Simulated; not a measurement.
# F24Sb4Ba2, PBE: a self-consistent calculation at fixed positions

Program: an electronic-structure code (development build), plane waves with its own PAW datasets. The cell is strained, with displaced atoms. It was generated, and needn't be a real material.

## Input

Lengths are in Å, energies in eV and positions fractional. Keys for the starting density, mixing and convergence are left out.

```yaml
crystal:
  lattice:
    - [7.484463, 4.585893, 0.159281]
    - [-2.219231, 4.522607, 0.016258]
    - [-1.430466, -3.133445, 7.986174]
  atoms:
    - { symbol: F, position: [0.152308, 0.717814, 0.524741] }
    - { symbol: F, position: [0.648654, 0.227782, 0.519983] }
    - { symbol: Sb, position: [0.450186, 0.181689, 0.399447] }
    - { symbol: Sb, position: [0.950198, 0.66943, 0.396258] }
    - { symbol: Sb, position: [0.281121, 0.970789, 0.894774] }
    - { symbol: Sb, position: [0.787385, 0.479234, 0.899144] }
    - { symbol: F, position: [0.085014, 0.92743, 0.768385] }
    - { symbol: F, position: [0.595139, 0.424792, 0.776619] }
    - { symbol: F, position: [0.396466, 0.451169, 0.511695] }
    - { symbol: F, position: [0.897043, 0.966033, 0.512097] }
    - { symbol: F, position: [0.235587, 0.258626, 0.023062] }
    - { symbol: F, position: [0.739115, 0.767897, 0.016651] }
    - { symbol: F, position: [0.317212, 0.167751, 0.774253] }
    - { symbol: F, position: [0.820144, 0.667291, 0.770735] }
    - { symbol: F, position: [0.3422, 0.683242, 0.77196] }
    - { symbol: F, position: [0.839101, 0.199233, 0.76924] }
    - { symbol: F, position: [0.49202, 0.883357, 0.266286] }
    - { symbol: F, position: [0.995071, 0.385034, 0.274368] }
    - { symbol: F, position: [0.255159, 0.112482, 0.272535] }
    - { symbol: F, position: [0.739621, 0.628129, 0.263523] }
    - { symbol: F, position: [0.262291, 0.788157, 0.016778] }
    - { symbol: F, position: [0.758444, 0.295925, 0.03093] }
    - { symbol: F, position: [0.477229, 0.377899, 0.271371] }
    - { symbol: F, position: [0.971598, 0.857442, 0.27696] }
    - { symbol: F, position: [0.484177, 0.020284, 0.02203] }
    - { symbol: F, position: [0.994826, 0.511936, 0.023221] }
    - { symbol: Ba, position: [0.999523, 0.010952, 0.008862] }
    - { symbol: Ba, position: [0.501419, 0.497347, 0.999291] }
    - { symbol: F, position: [0.425453, 0.981712, 0.508381] }
    - { symbol: F, position: [0.916483, 0.483315, 0.512213] }
kpoints:
  mp_grid: { grid: [2, 4, 3], shift: [0.0, 0.0, 0.0] }
magnetization:
  spin_polarized: false
scf:
  occupations: { method: fermi_dirac }
  lower_state_search: "off"
hamiltonian:
  pseudopotentials: { kind: paw }
  xc: pbe
basis:
  ecutwfc: 420
```

## Result

- Free energy: -57214.6447 eV per cell, -1907.1548 eV per atom (its zero depends on the PAW datasets)
- Energy extrapolated to zero smearing: -57214.6447 eV per cell
- Valence electrons: 248
- k-points at the start of the run: 14
- Spin: not polarised

Electrons near each atom are the smooth valence density's integral over a sphere (radii in Å: F 0.96, Sb 1.40, Ba 1.40). The spheres may overlap, only waves up to 11 Å⁻¹ are summed, and the values aren't ionic charges.

| Atom | Electrons |
|---|---|
| F 1 | 6.87 |
| F 2 | 6.91 |
| Sb 3 | 18.21 |
| Sb 4 | 17.90 |
| Sb 5 | 17.74 |
| Sb 6 | 17.55 |
| F 7 | 6.92 |
| F 8 | 6.97 |
| F 9 | 7.06 |
| F 10 | 6.93 |
| F 11 | 6.96 |
| F 12 | 6.99 |
| F 13 | 6.91 |
| F 14 | 6.90 |
| F 15 | 6.93 |
| F 16 | 6.93 |
| F 17 | 6.93 |
| F 18 | 7.00 |
| F 19 | 6.93 |
| F 20 | 6.86 |
| F 21 | 7.06 |
| F 22 | 6.96 |
| F 23 | 6.91 |
| F 24 | 7.02 |
| F 25 | 6.91 |
| F 26 | 6.89 |
| Ba 27 | 7.65 |
| Ba 28 | 7.71 |
| F 29 | 7.03 |
| F 30 | 6.98 |

Long-wave Fourier components of the smooth valence density, as the integral over the cell of the density times exp(-iG·r), in electrons:

| h k l | d, Å | Re | Im |
|---|---|---|---|
| 1 0 0 | 8.340 | -0.31 | 0.28 |
| 0 0 1 | 8.040 | 15.8 | -2.43 |
| 1 0 -1 | 6.913 | -0.52 | -1.01 |
| 1 0 1 | 5.079 | 0.41 | 0.71 |
| 0 1 0 | 4.880 | -1.88 | -0.45 |
| 0 1 -1 | 4.679 | 0.12 | 0.62 |
| 1 1 -1 | 4.460 | -11.3 | -79.8 |
| 2 0 -1 | 4.259 | -37.3 | 28.6 |
| 1 1 0 | 4.244 | -10.6 | -10.8 |
| 1 -1 0 | 4.180 | -8.27 | -68.3 |
| 2 0 0 | 4.170 | 6.80 | 47.4 |
| 1 0 -2 | 4.138 | -1.16 | 0.19 |
| 0 0 2 | 4.020 | 22.9 | 42.5 |
| 0 1 1 | 3.800 | 0.05 | 0.80 |

This state isn't known to be the ground state.
